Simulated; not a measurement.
# Mn2Nb2As2, PBE: a self-consistent calculation at fixed positions

Program: an electronic-structure code (development build), plane waves with its own PAW datasets. The cell is a known structure type with other elements put in, at an estimated volume. It was generated, and needn't be a real material.

## Input

Lengths are in Å, energies in eV and positions fractional. Keys for the starting density, mixing and convergence are left out.

```yaml
crystal:
  lattice:
    - [3.777763, 0.0, 0.0]
    - [0.0, 3.777763, 0.0]
    - [0.0, 0.0, 6.580128]
  atoms:
    - { symbol: Mn, position: [0.0, 0.5, 0.351] }
    - { symbol: Mn, position: [0.5, 0.0, 0.649] }
    - { symbol: Nb, position: [0.0, 0.0, 0.0] }
    - { symbol: Nb, position: [0.5, 0.5, 0.0] }
    - { symbol: As, position: [0.0, 0.5, 0.727] }
    - { symbol: As, position: [0.5, 0.0, 0.273] }
kpoints:
  mp_grid: { grid: [5, 5, 3], shift: [0.0, 0.0, 0.5] }
magnetization:
  spin_polarized: false
scf:
  occupations: { method: fermi_dirac }
  lower_state_search: "off"
hamiltonian:
  pseudopotentials: { kind: paw }
  xc: pbe
basis:
  ecutwfc: 420
```

## Result

- Free energy: -26613.9325 eV per cell, -4435.6554 eV per atom (its zero depends on the PAW datasets)
- Energy extrapolated to zero smearing: -26613.8210 eV per cell
- Valence electrons: 86
- k-points at the start of the run: 12
- Spin: not polarised

Electrons near each atom are the smooth valence density's integral over a sphere (radii in Å: Mn 1.40, Nb 1.40, As 1.40). The spheres may overlap, only waves up to 11 Å⁻¹ are summed, and the values aren't ionic charges.

| Atom | Electrons |
|---|---|
| Mn 1 | 14.37 |
| Mn 2 | 14.37 |
| Nb 3 | 11.83 |
| Nb 4 | 11.83 |
| As 5 | 14.49 |
| As 6 | 14.49 |

Long-wave Fourier components of the smooth valence density, as its integral over the cell times exp(-iG·r), in electrons:

| h k l | d, Å | Re | Im |
|---|---|---|---|
| 0 0 1 | 6.580 | 2.16 | 0.00 |
| 0 0 2 | 3.290 | -11.9 | 0.00 |
| 0 1 1 | 3.276 | 0.00 | -3.30 |
| 0 1 -1 | 3.276 | 0.00 | 3.30 |
| 1 0 1 | 3.276 | 0.00 | 3.30 |
| 1 0 -1 | 3.276 | 0.00 | -3.30 |
| 1 1 0 | 2.671 | -26.0 | 0.00 |
| 1 -1 0 | 2.671 | -26.0 | 0.00 |
| 0 1 2 | 2.481 | 0.00 | -12.3 |
| 0 1 -2 | 2.481 | 0.00 | 12.3 |
| 1 0 2 | 2.481 | 0.00 | 12.3 |
| 1 0 -2 | 2.481 | 0.00 | -12.3 |
| 1 1 1 | 2.475 | 23.8 | 0.00 |
| 1 1 -1 | 2.475 | 23.8 | 0.00 |

This state isn't known to be the ground state.
